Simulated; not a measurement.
# Fe2Rb2S4, r2SCAN +U: a self-consistent calculation at fixed positions

Program: an electronic-structure code (development build), plane waves with its own PAW datasets. The cell matches entry 1008342 of the Crystallography Open Database, at 0.961 times its volume per atom.

## Input

Lengths are in Å, energies in eV and positions fractional. Keys for the starting density, mixing and convergence are left out.

```yaml
crystal:
  lattice:
    - [3.54652038, 5.73195441, 0.0]
    - [3.54652038, -5.73195441, 0.0]
    - [2.02614894, 0.0, -4.96494106]
  atoms:
    - { symbol: Fe, position: [0.0, 0.0, 0.75] }
    - { symbol: Fe, position: [0.0, 0.0, 0.25] }
    - { symbol: Rb, position: [0.354, 0.646, 0.75] }
    - { symbol: Rb, position: [0.646, 0.354, 0.25] }
    - { symbol: S, position: [0.299, 0.079, 0.93] }
    - { symbol: S, position: [0.921, 0.701, 0.57] }
    - { symbol: S, position: [0.701, 0.921, 0.07] }
    - { symbol: S, position: [0.079, 0.299, 0.43] }
kpoints:
  mp_grid: { grid: [3, 3, 4], shift: [0.5, 0.5, 0.5] }
magnetization:
  spin_polarized: true
scf:
  occupations: { method: fermi_dirac, width: 0.013 }
hamiltonian:
  pseudopotentials: { kind: paw }
  xc: r2scan
  hubbard:
    projectors: all-electron-ortho-atomic
    sites: [{ species: Fe, l: d, u_eff: 3.13 }]
basis:
  ecutwfc: 500
```

## Result

- Free energy: -19155.7565 eV per cell, -2394.4696 eV per atom (its zero depends on the PAW datasets)
- Energy extrapolated to zero smearing: -19155.7565 eV per cell
- Valence electrons: 74
- k-points at the start of the run: 18 (the crystal's symmetry wasn't imposed)
- Spin: collinear
- Total spin moment of the cell: about 0.0 μB

Electrons near each atom are the smooth valence density's integral over a sphere (radii in Å: Fe 1.40, Rb 1.40, S 1.32). The spheres may overlap, only waves up to 11 Å⁻¹ are summed, and the values aren't ionic charges. The spin moments are the program's own, from other spheres that don't overlap.

| Atom | Electrons | Spin moment, μB |
|---|---|---|
| Fe 1 | 15.89 | 3.45 |
| Fe 2 | 15.89 | -3.45 |
| Rb 3 | 7.47 | 0.00 |
| Rb 4 | 7.47 | 0.00 |
| S 5 | 5.48 | -0.03 |
| S 6 | 5.48 | -0.03 |
| S 7 | 5.48 | 0.03 |
| S 8 | 5.48 | 0.03 |

Long-wave Fourier components of the smooth valence density, as its integral over the cell times exp(-iG·r), in electrons:

| h k l | d, Å | Re | Im |
|---|---|---|---|
| 1 -1 0 | 5.732 | 28.6 | 0.00 |
| 0 1 0 | 5.698 | 25.6 | 0.00 |
| 1 0 0 | 5.698 | 25.6 | 0.00 |
| 0 1 1 | 4.556 | -2.19 | 0.00 |
| 1 0 1 | 4.556 | 2.19 | 0.00 |
| 1 -1 1 | 3.753 | -4.14 | 0.00 |
| 1 -1 -1 | 3.753 | 4.14 | 0.00 |
| 1 -2 0 | 3.303 | 30.0 | 0.00 |
| 2 -1 0 | 3.303 | 30.0 | 0.00 |
| 1 1 0 | 3.284 | 24.2 | 0.00 |
| 0 1 -1 | 3.252 | 15.0 | 0.00 |
| 1 0 -1 | 3.252 | -15.0 | 0.00 |
| 1 -2 -1 | 3.028 | 3.28 | 0.00 |
| 2 -1 1 | 3.028 | -3.28 | 0.00 |

This state isn't known to be the ground state.
